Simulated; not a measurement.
# H2Nd, PBE: a self-consistent calculation at fixed positions

Program: an electronic-structure code (development build), plane waves with its own PAW datasets. The cell is a known structure type with other elements put in, then strained and with its atoms displaced. It was generated, and needn't be a real material.

## Input

Lengths are in Å, energies in eV and positions fractional. Keys for the starting density, mixing and convergence are left out.

```yaml
crystal:
  lattice:
    - [0.026176, 2.726126, 2.785047]
    - [2.860075, -0.010734, 2.821957]
    - [2.834233, 2.737194, 0.015108]
  atoms:
    - { symbol: H, position: [0.244921, 0.233685, 0.263] }
    - { symbol: H, position: [0.735478, 0.745752, 0.73772] }
    - { symbol: Nd, position: [0.023875, 0.984646, 0.006571] }
kpoints:
  mp_grid: { grid: [6, 6, 6], shift: [0.0, 0.5, 0.5] }
magnetization:
  spin_polarized: false
scf:
  occupations: { method: fermi_dirac }
  lower_state_search: "off"
hamiltonian:
  pseudopotentials: { kind: paw }
  xc: pbe
basis:
  ecutwfc: 420
```

## Result

- Free energy: -7362.7843 eV per cell, -2454.2614 eV per atom (its zero depends on the PAW datasets)
- Energy extrapolated to zero smearing: -7362.4784 eV per cell
- Valence electrons: 16
- k-points at the start of the run: 108
- Spin: not polarised

Electrons near each atom are the smooth valence density's integral over a sphere (radii in Å: H 0.66, Nd 1.40). The spheres may overlap, only waves up to 11 Å⁻¹ are summed, and the values aren't ionic charges.

| Atom | Electrons |
|---|---|
| H 1 | 0.66 |
| H 2 | 0.66 |
| Nd 3 | 11.46 |

Long-wave Fourier components of the smooth valence density, as its integral over the cell times exp(-iG·r), in electrons:

| h k l | d, Å | Re | Im |
|---|---|---|---|
| 0 1 0 | 3.247 | 7.18 | 0.69 |
| 1 1 1 | 3.230 | 7.19 | -0.65 |
| 0 0 1 | 3.209 | 6.91 | -0.29 |
| 1 0 0 | 3.191 | 6.88 | -1.04 |
| 0 1 1 | 2.834 | 4.64 | 0.24 |
| 1 1 0 | 2.796 | 4.56 | -0.51 |
| 1 0 1 | 2.737 | 4.32 | -1.21 |
| 1 2 1 | 2.009 | 4.21 | 0.19 |
| 1 0 -1 | 1.972 | 4.02 | -0.28 |
| 1 1 2 | 1.969 | 3.98 | -0.31 |
| 1 -1 0 | 1.968 | 3.92 | -0.76 |
| 0 1 -1 | 1.964 | 3.96 | 0.48 |
| 2 1 1 | 1.948 | 3.81 | -0.56 |
| 0 2 1 | 1.711 | 1.94 | 0.29 |

This state isn't known to be the ground state.
